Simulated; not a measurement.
# Er2, PBE: a self-consistent calculation at fixed positions

Program: an electronic-structure code (development build), plane waves with its own PAW datasets. The cell is a known structure type with other elements put in, then strained and with its atoms displaced. It was generated, and needn't be a real material.

## Input

Lengths are in Å, energies in eV and positions fractional. Keys for the starting density, mixing and convergence are left out.

```yaml
crystal:
  lattice:
    - [3.377256, 0.000836, -0.000569]
    - [-1.687904, 2.922428, 0.006731]
    - [-0.000905, 0.011838, 5.375689]
  atoms:
    - { symbol: Er, position: [0.342777, 0.662732, 0.149129] }
    - { symbol: Er, position: [0.630469, 0.338774, 0.717394] }
kpoints:
  mp_grid: { grid: [6, 6, 4], shift: [0.0, 0.5, 0.5] }
magnetization:
  spin_polarized: false
scf:
  occupations: { method: fermi_dirac }
  lower_state_search: "off"
hamiltonian:
  pseudopotentials: { kind: paw }
  xc: pbe
basis:
  ecutwfc: 420
```

## Result

- Free energy: -24171.7204 eV per cell, -12085.8602 eV per atom (its zero depends on the PAW datasets)
- Energy extrapolated to zero smearing: -24171.2353 eV per cell
- Valence electrons: 44
- k-points at the start of the run: 72
- Spin: not polarised

Electrons near each atom are the smooth valence density's integral over a sphere (radii in Å: Er 1.40). The spheres may overlap, only waves up to 11 Å⁻¹ are summed, and the values aren't ionic charges.

| Atom | Electrons |
|---|---|
| Er 1 | 20.19 |
| Er 2 | 20.19 |

Long-wave Fourier components of the smooth valence density, as its integral over the cell times exp(-iG·r), in electrons:

| h k l | d, Å | Re | Im |
|---|---|---|---|
| 0 0 1 | 5.376 | 7.40 | 3.30 |
| 1 0 0 | 2.925 | -17.6 | -1.48 |
| 1 -1 0 | 2.924 | -9.74 | -0.87 |
| 0 1 0 | 2.923 | -15.0 | 0.07 |
| 0 0 2 | 2.688 | -16.3 | -18.2 |
| 0 1 1 | 2.573 | 17.2 | 7.56 |
| 1 0 1 | 2.571 | -20.5 | -11.3 |
| 1 -1 -1 | 2.571 | -24.4 | 8.37 |
| 1 0 -1 | 2.567 | 15.6 | -5.44 |
| 1 -1 1 | 2.566 | 19.2 | 10.7 |
| 0 1 -1 | 2.563 | -22.3 | 10.1 |
| 0 1 2 | 1.983 | 11.4 | 12.6 |
| 1 -1 -2 | 1.981 | -1.13 | 1.05 |
| 1 0 2 | 1.981 | 2.92 | 3.86 |

This state isn't known to be the ground state.
